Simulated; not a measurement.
# Rb3Cl3CeIn3, a composed functional +U: a self-consistent calculation at fixed positions

Program: an electronic-structure code (development build), plane waves with its own PAW datasets. The cell is a stack of two films. It was generated, and needn't be a real material.

## Input

Lengths are in Å, energies in eV and positions fractional. Keys for the starting density, mixing and convergence are left out.

```yaml
crystal:
  lattice:
    - [4.606506, -0.009912, -0.009722]
    - [-0.009912, 4.6218, 0.006984]
    - [-0.031509, 0.022634, 14.940078]
  atoms:
    - { symbol: Rb, position: [0.305769, 0.997417, 0.102558] }
    - { symbol: Rb, position: [0.763282, 0.44292, 0.332682] }
    - { symbol: Rb, position: [0.233565, 0.94799, 0.519168] }
    - { symbol: Cl, position: [0.74074, 0.529564, 0.10276] }
    - { symbol: Cl, position: [0.291552, 0.916989, 0.311208] }
    - { symbol: Cl, position: [0.859241, 0.530784, 0.552905] }
    - { symbol: Ce, position: [0.941384, 0.301589, 0.730154] }
    - { symbol: In, position: [0.491813, 0.739209, 0.72323] }
    - { symbol: In, position: [0.915958, 0.769887, 0.951212] }
    - { symbol: In, position: [0.537286, 0.279446, 0.899685] }
kpoints:
  mp_grid: { grid: [4, 4, 2], shift: [0.5, 0.5, 0.5] }
magnetization:
  spin_polarized: false
scf:
  occupations: { method: cold, width: 0.2183 }
hamiltonian:
  pseudopotentials: { kind: paw }
  xc: { exchange: { b88: 0.72, slater: 0.28 }, correlation: pbe }
  hubbard:
    projectors: all-electron-ortho-atomic
    sites: [{ species: Ce, l: f, u: 6.36, j: 0.98 }]
basis:
  ecutwfc: 420
```

## Result

- Free energy: -36116.2960 eV per cell, -3611.6296 eV per atom (its zero depends on the PAW datasets)
- Energy extrapolated to zero smearing: -36116.2823 eV per cell
- Valence electrons: 99
- k-points at the start of the run: 16
- Spin: not polarised

Electrons near each atom are the smooth valence density's integral over a sphere (radii in Å: Rb 1.40, Cl 1.28, Ce 1.40, In 1.40). The spheres may overlap, only waves up to 11 Å⁻¹ are summed, and the values aren't ionic charges.

| Atom | Electrons |
|---|---|
| Rb 1 | 7.51 |
| Rb 2 | 7.46 |
| Rb 3 | 7.54 |
| Cl 4 | 6.23 |
| Cl 5 | 6.22 |
| Cl 6 | 6.27 |
| Ce 7 | 9.27 |
| In 8 | 11.53 |
| In 9 | 11.41 |
| In 10 | 11.42 |

Eigenvalues of the Hubbard occupation matrices (for one spin):

- Ce 7 4f: 0.00 0.00 0.01 0.01 0.01 0.01 0.42

Long-wave Fourier components of the smooth valence density, as its integral over the cell times exp(-iG·r), in electrons:

| h k l | d, Å | Re | Im |
|---|---|---|---|
| 0 0 1 | 14.940 | 9.33 | 15.4 |
| 0 0 2 | 7.470 | 0.12 | 3.35 |
| 0 0 3 | 4.980 | 9.31 | -0.54 |
| 0 1 0 | 4.622 | -3.21 | 7.64 |
| 1 0 0 | 4.606 | -3.48 | 7.92 |
| 0 1 1 | 4.419 | 1.72 | -5.82 |
| 0 1 -1 | 4.412 | 0.56 | 3.23 |
| 1 0 -1 | 4.407 | 1.13 | 9.72 |
| 1 0 1 | 4.397 | -9.46 | 4.29 |
| 0 1 2 | 3.936 | 11.2 | 2.98 |
| 1 0 -2 | 3.928 | 14.9 | 3.23 |
| 0 1 -2 | 3.925 | -2.48 | 4.77 |
| 1 0 2 | 3.913 | 4.44 | -2.20 |
| 0 0 4 | 3.735 | 3.31 | 0.98 |

This state isn't known to be the ground state.
